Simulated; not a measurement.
# Cl4Gd4C2, PBE: a self-consistent calculation at fixed positions

Program: an electronic-structure code (development build), plane waves with its own PAW datasets. The cell is disordered. It was generated, and needn't be a real material.

## Input

Lengths are in Å, energies in eV and positions fractional. Keys for the starting density, mixing and convergence are left out.

```yaml
crystal:
  lattice:
    - [5.653897, -0.943787, -0.973659]
    - [-0.338891, 6.497332, -0.44821]
    - [-0.323654, -0.646194, 7.310701]
  atoms:
    - { symbol: Cl, position: [0.144059, 0.581046, 0.370607] }
    - { symbol: Cl, position: [0.932803, 0.289267, 0.104138] }
    - { symbol: Cl, position: [0.485766, 0.46405, 0.183912] }
    - { symbol: Cl, position: [0.670094, 0.120007, 0.733092] }
    - { symbol: Gd, position: [0.658908, 0.650014, 0.601248] }
    - { symbol: Gd, position: [0.450987, 0.986637, 0.089074] }
    - { symbol: Gd, position: [0.164934, 0.451241, 0.805394] }
    - { symbol: Gd, position: [0.034034, 0.020536, 0.395771] }
    - { symbol: C, position: [0.024128, 0.01021, 0.826207] }
    - { symbol: C, position: [0.286753, 0.851785, 0.687371] }
kpoints:
  mp_grid: { grid: [3, 3, 3], shift: [0.0, 0.5, 0.5] }
magnetization:
  spin_polarized: false
scf:
  occupations: { method: fermi_dirac }
  lower_state_search: "off"
hamiltonian:
  pseudopotentials: { kind: paw }
  xc: pbe
basis:
  ecutwfc: 420
```

## Result

- Free energy: -42119.8153 eV per cell, -4211.9815 eV per atom (its zero depends on the PAW datasets)
- Energy extrapolated to zero smearing: -42118.0626 eV per cell
- Valence electrons: 108
- k-points at the start of the run: 14
- Spin: not polarised

Electrons near each atom are the smooth valence density's integral over a sphere (radii in Å: Cl 1.28, Gd 1.40, C 1.06). The spheres may overlap, only waves up to 11 Å⁻¹ are summed, and the values aren't ionic charges.

| Atom | Electrons |
|---|---|
| Cl 1 | 6.20 |
| Cl 2 | 6.26 |
| Cl 3 | 6.22 |
| Cl 4 | 6.16 |
| Gd 5 | 15.77 |
| Gd 6 | 15.77 |
| Gd 7 | 15.79 |
| Gd 8 | 15.79 |
| C 9 | 3.19 |
| C 10 | 3.22 |

Long-wave Fourier components of the smooth valence density, as its integral over the cell times exp(-iG·r), in electrons:

| h k l | d, Å | Re | Im |
|---|---|---|---|
| 0 0 1 | 7.058 | -3.66 | 5.22 |
| 0 1 0 | 6.259 | 4.50 | 1.46 |
| 1 0 0 | 5.538 | 2.88 | -9.55 |
| 0 1 -1 | 5.234 | 7.82 | 0.08 |
| 1 0 -1 | 4.955 | -9.14 | -10.0 |
| 1 -1 0 | 4.746 | 3.42 | 14.1 |
| 0 1 1 | 4.276 | -1.08 | -29.5 |
| 1 -1 -1 | 4.029 | -16.0 | 4.86 |
| 1 0 1 | 3.934 | -13.4 | -8.85 |
| 1 -1 1 | 3.854 | -36.4 | 4.79 |
| 1 1 -1 | 3.756 | -9.21 | 16.3 |
| 1 1 0 | 3.730 | -3.20 | -9.19 |
| 0 0 2 | 3.529 | -7.03 | -6.69 |
| 0 1 -2 | 3.378 | 3.86 | 5.39 |

This state isn't known to be the ground state.
